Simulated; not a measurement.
# Ti4C2S2, PBE: a self-consistent calculation at fixed positions

Program: an electronic-structure code (development build), plane waves with its own PAW datasets. The cell is strained, with displaced atoms. It was generated, and needn't be a real material.

## Input

Lengths are in Å, energies in eV and positions fractional. Keys for the starting density, mixing and convergence are left out.

```yaml
crystal:
  lattice:
    - [1.544594, 2.715197, 0.041642]
    - [-1.654279, 2.778524, 0.029378]
    - [0.042791, 0.143066, 10.821798]
  atoms:
    - { symbol: Ti, position: [0.338709, 0.310086, 0.106752] }
    - { symbol: Ti, position: [0.693822, 0.627322, 0.589276] }
    - { symbol: Ti, position: [0.33424, 0.394925, 0.406937] }
    - { symbol: Ti, position: [0.673243, 0.64778, 0.900364] }
    - { symbol: C, position: [0.966144, 0.978062, 0.001744] }
    - { symbol: C, position: [0.994112, 0.992506, 0.50729] }
    - { symbol: S, position: [0.65974, 0.672692, 0.238288] }
    - { symbol: S, position: [0.346321, 0.319995, 0.74515] }
kpoints:
  mp_grid: { grid: [7, 6, 2], shift: [0.5, 0.5, 0.0] }
magnetization:
  spin_polarized: false
scf:
  occupations: { method: fermi_dirac }
  lower_state_search: "off"
hamiltonian:
  pseudopotentials: { kind: paw }
  xc: pbe
basis:
  ecutwfc: 420
```

## Result

- Free energy: -12313.4174 eV per cell, -1539.1772 eV per atom (its zero depends on the PAW datasets)
- Energy extrapolated to zero smearing: -12313.3788 eV per cell
- Valence electrons: 68
- k-points at the start of the run: 42
- Spin: not polarised

Electrons near each atom are the smooth valence density's integral over a sphere (radii in Å: Ti 1.40, C 1.06, S 1.32). The spheres may overlap, only waves up to 11 Å⁻¹ are summed, and the values aren't ionic charges.

| Atom | Electrons |
|---|---|
| Ti 1 | 11.67 |
| Ti 2 | 11.76 |
| Ti 3 | 11.50 |
| Ti 4 | 11.40 |
| C 5 | 3.96 |
| C 6 | 4.12 |
| S 7 | 5.76 |
| S 8 | 5.64 |

Long-wave Fourier components of the smooth valence density, as its integral over the cell times exp(-iG·r), in electrons:

| h k l | d, Å | Re | Im |
|---|---|---|---|
| 0 0 1 | 10.819 | -0.76 | -0.49 |
| 0 0 2 | 5.409 | 11.5 | -1.43 |
| 0 0 3 | 3.606 | -4.12 | 0.69 |
| 0 1 0 | 2.812 | -14.6 | 0.20 |
| 1 1 0 | 2.744 | -8.71 | 0.88 |
| 0 1 1 | 2.725 | -4.80 | -1.01 |
| 0 1 -1 | 2.717 | 11.1 | -0.60 |
| 1 0 0 | 2.716 | -10.5 | 1.34 |
| 0 0 4 | 2.705 | -11.5 | 1.08 |
| 1 1 1 | 2.677 | 7.46 | -0.90 |
| 1 0 1 | 2.647 | -10.4 | 1.42 |
| 1 1 -1 | 2.644 | -12.3 | -0.48 |
| 1 0 -1 | 2.622 | 9.15 | -0.64 |
| 0 1 2 | 2.501 | -2.79 | -0.86 |

This state isn't known to be the ground state.
